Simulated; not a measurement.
# FeKS2O8, r2SCAN: a self-consistent calculation at fixed positions

Program: an electronic-structure code (development build), plane waves with its own PAW datasets. The cell matches entry 9000286 of the Crystallography Open Database, at 0.982 times its volume per atom.

## Input

Lengths are in Å, energies in eV and positions fractional. Keys for the starting density, mixing and convergence are left out.

```yaml
crystal:
  lattice:
    - [4.04974223, 2.56500238, 0.0]
    - [4.04974223, -2.56500238, 0.0]
    - [0.66271671, 0.0, -7.77812872]
  atoms:
    - { symbol: Fe, position: [0.0, 0.0, 0.0] }
    - { symbol: K, position: [0.0, 0.0, 0.5] }
    - { symbol: S, position: [0.37, 0.37, 0.798] }
    - { symbol: S, position: [0.63, 0.63, 0.202] }
    - { symbol: O, position: [0.2369, 0.2369, 0.9372] }
    - { symbol: O, position: [0.7631, 0.7631, 0.0628] }
    - { symbol: O, position: [0.3124, 0.3124, 0.63] }
    - { symbol: O, position: [0.6876, 0.6876, 0.37] }
    - { symbol: O, position: [0.7071, 0.2411, 0.819] }
    - { symbol: O, position: [0.7589, 0.2929, 0.181] }
    - { symbol: O, position: [0.2929, 0.7589, 0.181] }
    - { symbol: O, position: [0.2411, 0.7071, 0.819] }
kpoints:
  mp_grid: { grid: [4, 4, 3], shift: [0.5, 0.5, 0.5] }
magnetization:
  spin_polarized: true
scf:
  occupations: { method: cold, width: 0.0208 }
hamiltonian:
  pseudopotentials: { kind: paw }
  xc: r2scan
basis:
  ecutwfc: 500
```

## Result

- Free energy: -12388.1353 eV per cell, -1032.3446 eV per atom (its zero depends on the PAW datasets)
- Energy extrapolated to zero smearing: -12388.1353 eV per cell
- Valence electrons: 85
- k-points at the start of the run: 24 (the crystal's symmetry wasn't imposed)
- Spin: collinear
- Total spin moment of the cell: about 5.0 μB

Electrons near each atom are the smooth valence density's integral over a sphere (radii in Å: Fe 1.40, K 1.40, S 1.32, O 0.95). The spheres may overlap, only waves up to 11 Å⁻¹ are summed, and the values aren't ionic charges. The spin moments are the program's own, from other spheres that don't overlap.

| Atom | Electrons | Spin moment, μB |
|---|---|---|
| Fe 1 | 15.85 | 3.95 |
| K 2 | 7.82 | 0.00 |
| S 3 | 10.46 | 0.01 |
| S 4 | 10.46 | 0.01 |
| O 5 | 6.04 | 0.08 |
| O 6 | 6.04 | 0.08 |
| O 7 | 6.01 | 0.02 |
| O 8 | 6.01 | 0.02 |
| O 9 | 6.01 | 0.08 |
| O 10 | 6.01 | 0.08 |
| O 11 | 6.01 | 0.08 |
| O 12 | 6.01 | 0.08 |

Long-wave Fourier components of the smooth valence density, as its integral over the cell times exp(-iG·r), in electrons:

| h k l | d, Å | Re | Im |
|---|---|---|---|
| 0 0 1 | 7.778 | 22.3 | 0.00 |
| 0 1 0 | 4.329 | 9.20 | 0.00 |
| 1 0 0 | 4.329 | 9.20 | 0.00 |
| 1 1 0 | 4.035 | 20.5 | 0.00 |
| 0 0 2 | 3.889 | 6.71 | 0.00 |
| 0 1 1 | 3.858 | 23.1 | 0.00 |
| 1 0 1 | 3.858 | 23.1 | 0.00 |
| 1 1 1 | 3.713 | -6.17 | 0.00 |
| 0 1 -1 | 3.712 | -7.54 | 0.00 |
| 1 0 -1 | 3.712 | -7.54 | 0.00 |
| 1 1 -1 | 3.464 | 24.9 | 0.00 |
| 0 1 2 | 2.961 | 20.4 | 0.00 |
| 1 0 2 | 2.961 | 20.4 | 0.00 |
| 1 1 2 | 2.927 | 0.09 | 0.00 |

This state isn't known to be the ground state.
